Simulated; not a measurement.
# YRu2Ge2, r2SCANh: a self-consistent calculation at fixed positions

Program: an electronic-structure code (development build), plane waves with its own PAW datasets. The cell is strained, with displaced atoms. It was generated, and needn't be a real material.

## Input

Lengths are in Å, energies in eV and positions fractional. Keys for the starting density, mixing and convergence are left out.

```yaml
crystal:
  lattice:
    - [-0.035997, 4.32417, -0.045552]
    - [4.173812, -0.035997, 0.09963]
    - [1.952924, 2.197116, -5.156272]
  atoms:
    - { symbol: "Y", position: [0.996039, 0.003126, 0.00192], spin: 0.0 }
    - { symbol: Ru, position: [0.766293, 0.234839, 0.456096], spin: 2.0 }
    - { symbol: Ru, position: [0.258041, 0.809695, 0.458237], spin: 2.0 }
    - { symbol: Ge, position: [0.362982, 0.397852, 0.24926], spin: 0.0 }
    - { symbol: Ge, position: [0.707179, 0.64927, 0.757342], spin: 0.0 }
kpoints:
  mp_grid: { grid: [3, 3, 2], shift: [0, 0, 0] }
magnetization:
  spin_polarized: true
scf:
  occupations: { method: gaussian, width: 0.0127 }
hamiltonian:
  pseudopotentials: { kind: paw }
  xc: r2scanh
basis:
  ecutwfc: 500
```

## Result

The hybrid ran on the mesh above. Its free energy and density were then corrected to a 5×5×4 mesh, by adding the change that an r2SCAN run showed between the two meshes.

- Free energy: -24246.7726 eV per cell, -4849.3545 eV per atom (its zero depends on the PAW datasets)
- Valence electrons: 71
- k-points at the start of the run: 10
- Spin: collinear
- Total spin moment of the cell: about 0.1 μB

Electrons near each atom are the smooth valence density's integral over a sphere (radii in Å: Y 1.40, Ru 1.40, Ge 1.40). The spheres may overlap, only waves up to 11 Å⁻¹ are summed, and the values aren't ionic charges. The spin moments are the program's own, from other spheres that don't overlap.

| Atom | Electrons | Spin moment, μB |
|---|---|---|
| Y 1 | 8.72 | 0.00 |
| Ru 2 | 15.24 | 0.06 |
| Ru 3 | 15.39 | 0.01 |
| Ge 4 | 13.63 | 0.00 |
| Ge 5 | 13.28 | 0.00 |

Long-wave Fourier components of the smooth valence density, as its integral over the cell times exp(-iG·r), in electrons:

| h k l | d, Å | Re | Im |
|---|---|---|---|
| 0 0 1 | 5.178 | -17.2 | -7.30 |
| 1 0 1 | 4.018 | -12.9 | 4.73 |
| 1 0 0 | 3.961 | -2.73 | 2.41 |
| 0 1 0 | 3.931 | -3.13 | 1.41 |
| 0 1 1 | 3.808 | -14.6 | 1.70 |
| 1 -1 0 | 3.026 | 4.97 | -2.32 |
| 1 1 1 | 2.977 | 3.21 | -8.00 |
| 1 0 2 | 2.724 | 12.3 | -1.88 |
| 0 1 -1 | 2.721 | 13.5 | -0.04 |
| 1 0 -1 | 2.671 | 19.3 | -2.72 |
| 1 -1 1 | 2.668 | 25.8 | 5.06 |
| 1 1 0 | 2.602 | 15.4 | -1.56 |
| 0 1 2 | 2.601 | 19.7 | -0.79 |
| 0 0 2 | 2.589 | 0.65 | 9.11 |

This state isn't known to be the ground state.
